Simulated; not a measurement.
# Te2TmRb, r2SCAN: a self-consistent calculation at fixed positions

Program: an electronic-structure code (development build), plane waves with its own PAW datasets. The cell is a known structure type with other elements put in, then strained and with its atoms displaced. It was generated, and needn't be a real material.

## Input

Lengths are in Å, energies in eV and positions fractional. Keys for the starting density, mixing and convergence are left out.

```yaml
crystal:
  lattice:
    - [4.562393, 0.025076, 0.003181]
    - [-2.25948, 3.920506, -0.021677]
    - [-2.268108, 1.255827, 8.290906]
  atoms:
    - { symbol: Te, position: [0.259171, 0.694748, 0.801495] }
    - { symbol: Te, position: [0.751283, 0.267717, 0.201786] }
    - { symbol: Tm, position: [0.038782, 0.982919, 0.999772] }
    - { symbol: Rb, position: [0.497225, 0.472264, 0.499877] }
kpoints:
  mp_grid: { grid: [5, 5, 2], shift: [0.0, 0.0, 0.5] }
magnetization:
  spin_polarized: false
scf:
  occupations: { method: methfessel_paxton, width: 0.0252 }
hamiltonian:
  pseudopotentials: { kind: paw }
  xc: r2scan
basis:
  ecutwfc: 500
```

## Result

- Free energy: -30195.2547 eV per cell, -7548.8137 eV per atom (its zero depends on the PAW datasets)
- Energy extrapolated to zero smearing: -30195.2545 eV per cell
- Valence electrons: 64
- k-points at the start of the run: 25
- Spin: not polarised

Electrons near each atom are the smooth valence density's integral over a sphere (radii in Å: Te 1.40, Tm 1.40, Rb 1.40). The spheres may overlap, only waves up to 11 Å⁻¹ are summed, and the values aren't ionic charges.

| Atom | Electrons |
|---|---|
| Te 1 | 14.21 |
| Te 2 | 14.21 |
| Tm 3 | 20.73 |
| Rb 4 | 7.48 |

Long-wave Fourier components of the smooth valence density, as its integral over the cell times exp(-iG·r), in electrons:

| h k l | d, Å | Re | Im |
|---|---|---|---|
| 0 0 1 | 8.299 | 22.8 | -0.07 |
| 0 0 2 | 4.149 | 4.61 | 0.46 |
| 1 0 0 | 3.914 | 11.2 | -4.39 |
| 0 1 0 | 3.891 | 7.10 | 0.34 |
| 1 -1 -1 | 3.876 | 9.94 | -5.10 |
| 1 0 -1 | 3.783 | 0.79 | -3.71 |
| 1 -1 0 | 3.752 | 0.23 | -3.61 |
| 0 1 1 | 3.739 | 0.46 | 0.43 |
| 0 1 -1 | 3.340 | 38.7 | 4.83 |
| 1 0 1 | 3.338 | 40.3 | -4.75 |
| 1 -1 -2 | 3.312 | 39.1 | -8.96 |
| 1 0 -2 | 3.108 | 0.20 | -3.88 |
| 1 -1 1 | 3.093 | 0.49 | -3.16 |
| 0 1 2 | 3.071 | 4.21 | 0.28 |

This state isn't known to be the ground state.
